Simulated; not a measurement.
# N2Cl2H8, r2SCAN: a self-consistent calculation at fixed positions

Program: an electronic-structure code (development build), plane waves with its own PAW datasets. The cell is a known structure type with other elements put in, then strained and with its atoms displaced. It was generated, and needn't be a real material.

## Input

Lengths are in Å, energies in eV and positions fractional. Keys for the starting density, mixing and convergence are left out.

```yaml
crystal:
  lattice:
    - [5.545827, -0.008611, -0.001505]
    - [-0.008611, 5.53446, -0.003924]
    - [-0.001068, -0.002786, 3.930437]
  atoms:
    - { symbol: "N", position: [0.000169, 0.998811, 0.997635] }
    - { symbol: "N", position: [0.498205, 0.499072, 0.994505] }
    - { symbol: Cl, position: [0.003557, 0.498235, 0.470383] }
    - { symbol: Cl, position: [0.495942, 0.999919, 0.528713] }
    - { symbol: H, position: [0.99618, 0.146666, 0.145254] }
    - { symbol: H, position: [0.354411, 0.501754, 0.148468] }
    - { symbol: H, position: [0.995242, 0.854274, 0.147536] }
    - { symbol: H, position: [0.648588, 0.501441, 0.150346] }
    - { symbol: H, position: [0.49597, 0.348488, 0.847695] }
    - { symbol: H, position: [0.852916, 0.999807, 0.855433] }
    - { symbol: H, position: [0.504027, 0.643375, 0.85274] }
    - { symbol: H, position: [0.144877, 0.999211, 0.848742] }
kpoints:
  mp_grid: { grid: [3, 3, 5], shift: [0.5, 0.5, 0.5] }
magnetization:
  spin_polarized: false
scf:
  occupations: { method: fermi_dirac }
  lower_state_search: "off"
hamiltonian:
  pseudopotentials: { kind: paw }
  xc: r2scan
basis:
  ecutwfc: 500
```

## Result

- Free energy: -3071.9449 eV per cell, -255.9954 eV per atom (its zero depends on the PAW datasets)
- Energy extrapolated to zero smearing: -3071.9449 eV per cell
- Valence electrons: 32
- k-points at the start of the run: 23
- Spin: not polarised

Electrons near each atom are the smooth valence density's integral over a sphere (radii in Å: N 1.02, Cl 1.28, H 0.66). The spheres may overlap, only waves up to 11 Å⁻¹ are summed, and the values aren't ionic charges.

| Atom | Electrons |
|---|---|
| N 1 | 5.79 |
| N 2 | 5.75 |
| Cl 3 | 6.22 |
| Cl 4 | 6.23 |
| H 5 | 0.97 |
| H 6 | 0.97 |
| H 7 | 0.99 |
| H 8 | 0.91 |
| H 9 | 0.95 |
| H 10 | 1.00 |
| H 11 | 1.03 |
| H 12 | 0.99 |

Long-wave Fourier components of the smooth valence density, as the integral over the cell of the density times exp(-iG·r), in electrons:

| h k l | d, Å | Re | Im |
|---|---|---|---|
| 1 0 0 | 5.546 | 0.01 | -0.28 |
| 0 1 0 | 5.534 | 0.01 | -0.06 |
| 0 0 1 | 3.930 | 1.69 | 0.18 |
| 1 -1 0 | 3.924 | 1.58 | 0.04 |
| 1 1 0 | 3.911 | 1.54 | 0.05 |
| 1 0 -1 | 3.208 | 0.00 | 2.36 |
| 0 1 -1 | 3.207 | 0.00 | -2.00 |
| 1 0 1 | 3.206 | 0.08 | -2.02 |
| 0 1 1 | 3.202 | 0.04 | 2.11 |
| 1 -1 1 | 2.778 | 14.3 | 0.20 |
| 1 -1 -1 | 2.776 | 14.1 | -0.19 |
| 1 1 -1 | 2.774 | 14.2 | -0.03 |
| 2 0 0 | 2.773 | 14.3 | 0.15 |
| 1 1 1 | 2.771 | 14.2 | 0.31 |

This state isn't known to be the ground state.
